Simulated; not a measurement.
# O8Mo2K4, PBEsol: a self-consistent calculation at fixed positions

Program: an electronic-structure code (development build), plane waves with its own PAW datasets. The cell is a known structure type with other elements put in, at an estimated volume. It was generated, and needn't be a real material.

## Input

Lengths are in Å, energies in eV and positions fractional. Keys for the starting density, mixing and convergence are left out.

```yaml
crystal:
  lattice:
    - [0.0, 6.167464, 0.0]
    - [6.258385, -3.083732, 0.0]
    - [3.3432, 0.0, -6.866746]
  atoms:
    - { symbol: O, position: [0.336, 0.672, 0.623] }
    - { symbol: O, position: [0.664, 0.328, 0.377] }
    - { symbol: Mo, position: [0.1755, 0.351, 0.7725] }
    - { symbol: Mo, position: [0.8245, 0.649, 0.2275] }
    - { symbol: O, position: [0.084, 0.168, 0.649] }
    - { symbol: O, position: [0.916, 0.832, 0.351] }
    - { symbol: O, position: [0.38, 0.282, 0.926] }
    - { symbol: O, position: [0.098, 0.718, 0.074] }
    - { symbol: O, position: [0.62, 0.718, 0.074] }
    - { symbol: O, position: [0.902, 0.282, 0.926] }
    - { symbol: K, position: [0.846, 0.692, 0.741] }
    - { symbol: K, position: [0.154, 0.308, 0.259] }
    - { symbol: K, position: [0.51, 0.02, 0.765] }
    - { symbol: K, position: [0.49, 0.98, 0.235] }
kpoints:
  mp_grid: { grid: [4, 3, 3], shift: [0.0, 0.0, 0.0] }
magnetization:
  spin_polarized: false
scf:
  occupations: { method: cold, width: 0.1085 }
  lower_state_search: "off"
hamiltonian:
  pseudopotentials: { kind: paw }
  xc: pbesol
basis:
  ecutwfc: 420
```

## Result

- Free energy: -20354.9385 eV per cell, -1453.9242 eV per atom (its zero depends on the PAW datasets)
- Energy extrapolated to zero smearing: -20354.9385 eV per cell
- Valence electrons: 112
- k-points at the start of the run: 19
- Spin: not polarised

Electrons near each atom are the smooth valence density's integral over a sphere (radii in Å: O 0.95, Mo 1.40, K 1.40). The spheres may overlap, only waves up to 11 Å⁻¹ are summed, and the values aren't ionic charges.

| Atom | Electrons |
|---|---|
| O 1 | 5.64 |
| O 2 | 5.64 |
| Mo 3 | 14.09 |
| Mo 4 | 14.09 |
| O 5 | 5.69 |
| O 6 | 5.69 |
| O 7 | 5.65 |
| O 8 | 5.65 |
| O 9 | 5.65 |
| O 10 | 5.65 |
| K 11 | 7.83 |
| K 12 | 7.83 |
| K 13 | 7.83 |
| K 14 | 7.83 |

Long-wave Fourier components of the smooth valence density, as its integral over the cell times exp(-iG·r), in electrons:

| h k l | d, Å | Re | Im |
|---|---|---|---|
| 0 0 1 | 6.867 | 9.60 | 0.00 |
| 0 1 1 | 5.761 | 13.3 | 0.00 |
| 0 1 0 | 5.627 | -8.30 | 0.00 |
| 1 0 0 | 5.409 | 8.67 | 0.00 |
| 1 -1 0 | 5.409 | 8.67 | 0.00 |
| 1 0 1 | 4.764 | 16.8 | 0.00 |
| 1 -1 -1 | 4.764 | 16.8 | 0.00 |
| 1 0 -1 | 3.871 | -17.4 | 0.00 |
| 1 -1 1 | 3.871 | -17.4 | 0.00 |
| 0 1 2 | 3.750 | 21.0 | 0.00 |
| 0 1 -1 | 3.641 | -17.5 | 0.00 |
| 1 1 1 | 3.439 | -9.86 | 0.00 |
| 1 -2 -1 | 3.439 | -9.86 | 0.00 |
| 0 0 2 | 3.433 | -29.5 | 0.00 |

This state isn't known to be the ground state.
